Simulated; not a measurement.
# C4Nd2, PBE: a self-consistent calculation at fixed positions

Program: an electronic-structure code (development build), plane waves with its own PAW datasets. The cell matches entry 1528323 of the Crystallography Open Database, at 1.026 times its volume per atom.

## Input

Lengths are in Å, energies in eV and positions fractional. Keys for the starting density, mixing and convergence are left out.

```yaml
crystal:
  lattice:
    - [0.0, 3.85251161, 0.0]
    - [1.9262558, -1.9262558, 3.2221923]
    - [-3.85251161, 0.0, 6.4443846]
  atoms:
    - { symbol: C, position: [0.1995, 0.399, 0.1995] }
    - { symbol: C, position: [0.6995, 0.399, 0.6995] }
    - { symbol: C, position: [0.3005, 0.601, 0.3005] }
    - { symbol: C, position: [0.8005, 0.601, 0.8005] }
    - { symbol: Nd, position: [0.0, 0.0, 0.0] }
    - { symbol: Nd, position: [0.5, 0.0, 0.5] }
kpoints:
  mp_grid: { grid: [5, 5, 3], shift: [0.0, 0.0, 0.5] }
magnetization:
  spin_polarized: true
scf:
  occupations: { method: fermi_dirac }
hamiltonian:
  pseudopotentials: { kind: paw }
  xc: pbe
basis:
  ecutwfc: 420
```

## Result

- Free energy: -15666.6782 eV per cell, -2611.1130 eV per atom (its zero depends on the PAW datasets)
- Energy extrapolated to zero smearing: -15666.5782 eV per cell
- Valence electrons: 44
- k-points at the start of the run: 24
- Spin: collinear
- Total spin moment of the cell: about 6.8 μB

Electrons near each atom are the smooth valence density's integral over a sphere (radii in Å: C 1.06, Nd 1.40). The spheres may overlap, only waves up to 11 Å⁻¹ are summed, and the values aren't ionic charges. The spin moments are the program's own, from other spheres that don't overlap.

| Atom | Electrons | Spin moment, μB |
|---|---|---|
| C 1 | 4.18 | -0.01 |
| C 2 | 4.18 | -0.01 |
| C 3 | 4.18 | -0.01 |
| C 4 | 4.18 | -0.01 |
| Nd 5 | 11.52 | 3.12 |
| Nd 6 | 11.52 | 3.12 |

Long-wave Fourier components of the smooth valence density, as its integral over the cell times exp(-iG·r), in electrons:

| h k l | d, Å | Re | Im |
|---|---|---|---|
| 1 0 1 | 3.307 | 6.37 | 0.00 |
| 1 -1 -1 | 3.307 | 6.37 | 0.00 |
| 0 0 2 | 3.307 | 6.36 | 0.00 |
| 0 1 0 | 3.307 | 6.36 | 0.00 |
| 0 1 2 | 3.222 | 16.9 | 0.00 |
| 1 0 -1 | 2.724 | 20.3 | 0.00 |
| 1 -1 1 | 2.724 | 20.3 | 0.00 |
| 1 0 3 | 2.080 | 8.58 | 0.00 |
| 1 -1 -3 | 2.080 | 8.58 | 0.00 |
| 1 1 1 | 2.080 | 8.58 | 0.00 |
| 1 -2 -1 | 2.080 | 8.58 | 0.00 |
| 2 -1 0 | 1.926 | 10.3 | 0.00 |
| 0 1 -2 | 1.926 | 10.3 | 0.00 |
| 0 1 4 | 1.876 | 6.56 | 0.00 |

This state isn't known to be the ground state. An open f shell has many self-consistent states, and a run often ends in a higher one.
